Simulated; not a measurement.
# Br2F4In2Cl2, revPBE: a self-consistent calculation at fixed positions

Program: an electronic-structure code (development build), plane waves with its own PAW datasets. The cell is a stack of two films. It was generated, and needn't be a real material.

## Input

Lengths are in Å, energies in eV and positions fractional. Keys for the starting density, mixing and convergence are left out.

```yaml
crystal:
  lattice:
    - [5.007734, -0.084519, 0.014148]
    - [-0.067661, 4.036544, 0.096825]
    - [0.033794, 0.288903, 11.718107]
  atoms:
    - { symbol: Br, position: [0.627429, 0.667072, 0.285552] }
    - { symbol: Br, position: [0.129884, 0.159485, 0.056669] }
    - { symbol: F, position: [0.941067, 0.688284, 0.42866] }
    - { symbol: F, position: [0.41898, 0.171616, 0.36766] }
    - { symbol: F, position: [0.343012, 0.674447, 0.13998] }
    - { symbol: F, position: [0.840354, 0.194208, 0.181779] }
    - { symbol: In, position: [0.124236, 0.284027, 0.847396] }
    - { symbol: In, position: [0.600821, 0.31579, 0.663429] }
    - { symbol: Cl, position: [0.129667, 0.80686, 0.61586] }
    - { symbol: Cl, position: [0.624083, 0.801202, 0.88749] }
kpoints:
  mp_grid: { grid: [4, 5, 2], shift: [0.5, 0.0, 0.5] }
magnetization:
  spin_polarized: false
scf:
  occupations: { method: cold, width: 0.0552 }
  lower_state_search: "off"
hamiltonian:
  pseudopotentials: { kind: paw }
  xc: revpbe
basis:
  ecutwfc: 420
```

## Result

- Free energy: -22179.4835 eV per cell, -2217.9483 eV per atom (its zero depends on the PAW datasets)
- Energy extrapolated to zero smearing: -22179.4813 eV per cell
- Valence electrons: 82
- k-points at the start of the run: 20
- Spin: not polarised

Electrons near each atom are the smooth valence density's integral over a sphere (radii in Å: Br 1.40, F 0.96, In 1.40, Cl 1.28). The spheres may overlap, only waves up to 11 Å⁻¹ are summed, and the values aren't ionic charges.

| Atom | Electrons |
|---|---|
| Br 1 | 5.49 |
| Br 2 | 5.98 |
| F 3 | 6.49 |
| F 4 | 6.48 |
| F 5 | 6.54 |
| F 6 | 6.53 |
| In 7 | 11.25 |
| In 8 | 11.18 |
| Cl 9 | 6.08 |
| Cl 10 | 6.13 |

Long-wave Fourier components of the smooth valence density, as its integral over the cell times exp(-iG·r), in electrons:

| h k l | d, Å | Re | Im |
|---|---|---|---|
| 0 0 1 | 11.708 | 1.85 | 1.07 |
| 0 0 2 | 5.854 | -9.74 | -0.30 |
| 1 0 0 | 5.005 | -0.75 | -2.24 |
| 1 0 1 | 4.614 | 5.96 | -4.34 |
| 1 0 -1 | 4.591 | 1.54 | -8.15 |
| 0 1 0 | 4.031 | -2.31 | -8.46 |
| 0 0 3 | 3.902 | -2.51 | -0.84 |
| 0 1 1 | 3.870 | 10.3 | -7.22 |
| 1 0 2 | 3.817 | 9.13 | -2.36 |
| 1 0 -2 | 3.791 | 6.68 | -8.55 |
| 0 1 -1 | 3.756 | -5.63 | -2.34 |
| 0 1 2 | 3.398 | 2.66 | 10.4 |
| 0 1 -2 | 3.247 | 2.87 | 7.30 |
| 1 -1 0 | 3.193 | 2.22 | -1.56 |

This state isn't known to be the ground state.
